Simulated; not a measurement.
# Zn4Bi2, r2SCAN: a self-consistent calculation at fixed positions

Program: an electronic-structure code (development build), plane waves with its own PAW datasets. The cell is a known structure type with other elements put in, at an estimated volume. It was generated, and needn't be a real material.

## Input

Lengths are in Å, energies in eV and positions fractional. Keys for the starting density, mixing and convergence are left out.

```yaml
crystal:
  lattice:
    - [0.0, 0.0, 5.201141]
    - [5.192522, 0.0, 0.0]
    - [2.596261, 4.876231, -2.60057]
  atoms:
    - { symbol: Zn, position: [0.11811, 0.1032, 0.23622] }
    - { symbol: Zn, position: [0.88189, 0.8968, 0.76378] }
    - { symbol: Zn, position: [0.38189, 0.33942, 0.76378] }
    - { symbol: Zn, position: [0.61811, 0.66058, 0.23622] }
    - { symbol: Bi, position: [0.25, 0.0, 0.0] }
    - { symbol: Bi, position: [0.75, 0.0, 0.0] }
kpoints:
  mp_grid: { grid: [4, 4, 4], shift: [0.0, 0.0, 0.0] }
magnetization:
  spin_polarized: false
scf:
  occupations: { method: fermi_dirac }
  lower_state_search: "off"
hamiltonian:
  pseudopotentials: { kind: paw }
  xc: r2scan
basis:
  ecutwfc: 500
```

## Result

- Free energy: -38098.3823 eV per cell, -6349.7304 eV per atom (its zero depends on the PAW datasets)
- Energy extrapolated to zero smearing: -38098.3354 eV per cell
- Valence electrons: 78
- k-points at the start of the run: 18
- Spin: not polarised

Electrons near each atom are the smooth valence density's integral over a sphere (radii in Å: Zn 1.40, Bi 1.40). The spheres may overlap, only waves up to 11 Å⁻¹ are summed, and the values aren't ionic charges.

| Atom | Electrons |
|---|---|
| Zn 1 | 12.34 |
| Zn 2 | 12.34 |
| Zn 3 | 12.34 |
| Zn 4 | 12.34 |
| Bi 5 | 14.52 |
| Bi 6 | 14.52 |

Long-wave Fourier components of the smooth valence density, as its integral over the cell times exp(-iG·r), in electrons:

| h k l | d, Å | Re | Im |
|---|---|---|---|
| 0 0 1 | 4.876 | 26.4 | 0.00 |
| 0 1 0 | 4.583 | 27.4 | 0.00 |
| 0 1 1 | 4.583 | 27.4 | 0.00 |
| 1 1 1 | 2.935 | -32.6 | 0.00 |
| 1 1 -1 | 2.935 | 32.6 | 0.00 |
| 1 -1 0 | 2.935 | 32.6 | 0.00 |
| 1 -1 -2 | 2.935 | -32.6 | 0.00 |
| 0 1 2 | 2.755 | 10.9 | 0.00 |
| 0 1 -1 | 2.755 | 10.9 | 0.00 |
| 2 0 -1 | 2.601 | 17.0 | 0.00 |
| 0 2 1 | 2.596 | -15.5 | 0.00 |
| 0 0 2 | 2.438 | -17.1 | 0.00 |
| 2 0 0 | 2.295 | -8.47 | 0.00 |
| 2 0 -2 | 2.295 | -8.47 | 0.00 |

This state isn't known to be the ground state.
